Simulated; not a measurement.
# Co2BeGa, ωPBEh: a self-consistent calculation at fixed positions

Program: an electronic-structure code (development build), plane waves with its own PAW datasets. The cell is a known structure type with other elements put in, then strained and with its atoms displaced. It was generated, and needn't be a real material.

## Input

Lengths are in Å, energies in eV and positions fractional. Keys for the starting density, mixing and convergence are left out.

```yaml
crystal:
  lattice:
    - [-0.020712, 2.7029, 2.831333]
    - [2.705037, -0.10213, 2.912751]
    - [2.611875, 2.691157, -0.008969]
  atoms:
    - { symbol: Co, position: [0.23614, 0.299573, 0.211514] }
    - { symbol: Co, position: [0.760687, 0.768369, 0.714474] }
    - { symbol: Be, position: [0.019178, 0.005991, 0.941948] }
    - { symbol: Ga, position: [0.529268, 0.458662, 0.52184] }
kpoints:
  mp_grid: { grid: [4, 3, 4], shift: [0, 0, 0] }
magnetization:
  spin_polarized: false
scf:
  occupations: { method: gaussian, width: 0.0234 }
hamiltonian:
  pseudopotentials: { kind: paw }
  xc: wpbeh
basis:
  ecutwfc: 420
```

## Result

The hybrid ran on the mesh above. Its free energy and density were then corrected to a 6×6×6 mesh, by adding the change that a PBE run showed between the two meshes.

- Free energy: -14125.3584 eV per cell, -3531.3396 eV per atom (its zero depends on the PAW datasets)
- Valence electrons: 49
- k-points at the start of the run: 26
- Spin: not polarised

Electrons near each atom are the smooth valence density's integral over a sphere (radii in Å: Co 1.39, Be 1.31, Ga 1.40). The spheres may overlap, only waves up to 11 Å⁻¹ are summed, and the values aren't ionic charges.

| Atom | Electrons |
|---|---|
| Co 1 | 17.17 |
| Co 2 | 17.08 |
| Be 3 | 2.17 |
| Ga 4 | 12.82 |

Long-wave Fourier components of the smooth valence density, as its integral over the cell times exp(-iG·r), in electrons:

| h k l | d, Å | Re | Im |
|---|---|---|---|
| 0 1 0 | 3.295 | -11.1 | -1.92 |
| 1 0 0 | 3.172 | -6.54 | 1.65 |
| 0 0 1 | 3.145 | -8.39 | 1.57 |
| 1 1 1 | 3.135 | -8.37 | 0.73 |
| 1 1 0 | 2.875 | -14.9 | 5.63 |
| 1 0 1 | 2.745 | -14.7 | -8.44 |
| 0 1 1 | 2.666 | -14.8 | 0.74 |
| 0 1 -1 | 2.017 | 23.8 | -5.58 |
| 1 2 1 | 1.980 | 25.3 | -2.08 |
| 2 1 1 | 1.955 | 25.3 | -0.92 |
| 1 -1 0 | 1.954 | 24.1 | 1.16 |
| 1 0 -1 | 1.931 | 24.7 | -4.40 |
| 1 1 2 | 1.874 | 23.8 | 3.36 |
| 1 2 0 | 1.749 | -4.06 | -2.85 |

This state isn't known to be the ground state.
